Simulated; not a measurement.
# Cr3AlB4, r2SCAN: a self-consistent calculation at fixed positions

Program: an electronic-structure code (development build), plane waves with its own PAW datasets. The cell is a slab in vacuum. It was generated, and needn't be a real material.

## Input

Lengths are in Å, energies in eV and positions fractional. Keys for the starting density, mixing and convergence are left out.

```yaml
crystal:
  lattice:
    - [2.852422, 0.0, 0.0]
    - [0.002543, -7.873706, 0.0]
    - [0.0, 0.0, 10.07742]
  atoms:
    - { symbol: Cr, position: [0.047415, 0.323032, 0.060418] }
    - { symbol: Cr, position: [0.986419, 0.687617, 0.09576] }
    - { symbol: Al, position: [0.589926, 0.495882, 0.216831] }
    - { symbol: B, position: [0.53988, 0.216037, 0.228504] }
    - { symbol: B, position: [0.574396, 0.813219, 0.212937] }
    - { symbol: B, position: [0.435045, 0.110246, 0.085651] }
    - { symbol: B, position: [0.532114, 0.877712, 0.082778] }
    - { symbol: Cr, position: [0.028035, 0.984908, 0.234403] }
kpoints:
  mp_grid: { grid: [6, 3, 1], shift: [0.5, 0.5, 0.0] }
magnetization:
  spin_polarized: false
scf:
  occupations: { method: gaussian, width: 0.1684 }
  lower_state_search: "off"
hamiltonian:
  pseudopotentials: { kind: paw }
  xc: r2scan
basis:
  ecutwfc: 500
```

## Result

- Free energy: -11304.3960 eV per cell, -1413.0495 eV per atom (its zero depends on the PAW datasets)
- Energy extrapolated to zero smearing: -11304.3196 eV per cell
- Valence electrons: 57
- k-points at the start of the run: 9
- Spin: not polarised

Electrons near each atom are the smooth valence density's integral over a sphere (radii in Å: Cr 1.40, Al 1.40, B 1.15). The spheres may overlap, only waves up to 11 Å⁻¹ are summed, and the values aren't ionic charges.

| Atom | Electrons |
|---|---|
| Cr 1 | 13.43 |
| Cr 2 | 14.00 |
| Al 3 | 2.47 |
| B 4 | 2.85 |
| B 5 | 3.75 |
| B 6 | 3.09 |
| B 7 | 3.53 |
| Cr 8 | 13.96 |

Long-wave Fourier components of the smooth valence density, as its integral over the cell times exp(-iG·r), in electrons:

| h k l | d, Å | Re | Im |
|---|---|---|---|
| 0 0 1 | 10.077 | 31.3 | -36.8 |
| 0 1 0 | 7.874 | 5.57 | 1.57 |
| 0 1 1 | 6.205 | -1.41 | -9.33 |
| 0 1 -1 | 6.205 | -8.19 | 8.62 |
| 0 0 2 | 5.039 | -2.37 | -28.2 |
| 0 1 2 | 4.244 | -11.1 | -1.43 |
| 0 1 -2 | 4.244 | -17.9 | -7.18 |
| 0 2 0 | 3.937 | -5.36 | 3.74 |
| 0 2 1 | 3.667 | -9.27 | 0.34 |
| 0 2 -1 | 3.667 | -12.3 | 3.83 |
| 0 0 3 | 3.359 | -3.78 | -9.35 |
| 0 2 2 | 3.102 | -14.3 | 9.57 |
| 0 2 -2 | 3.102 | -13.7 | -7.73 |
| 0 1 3 | 3.090 | -3.51 | 8.49 |

This state isn't known to be the ground state.
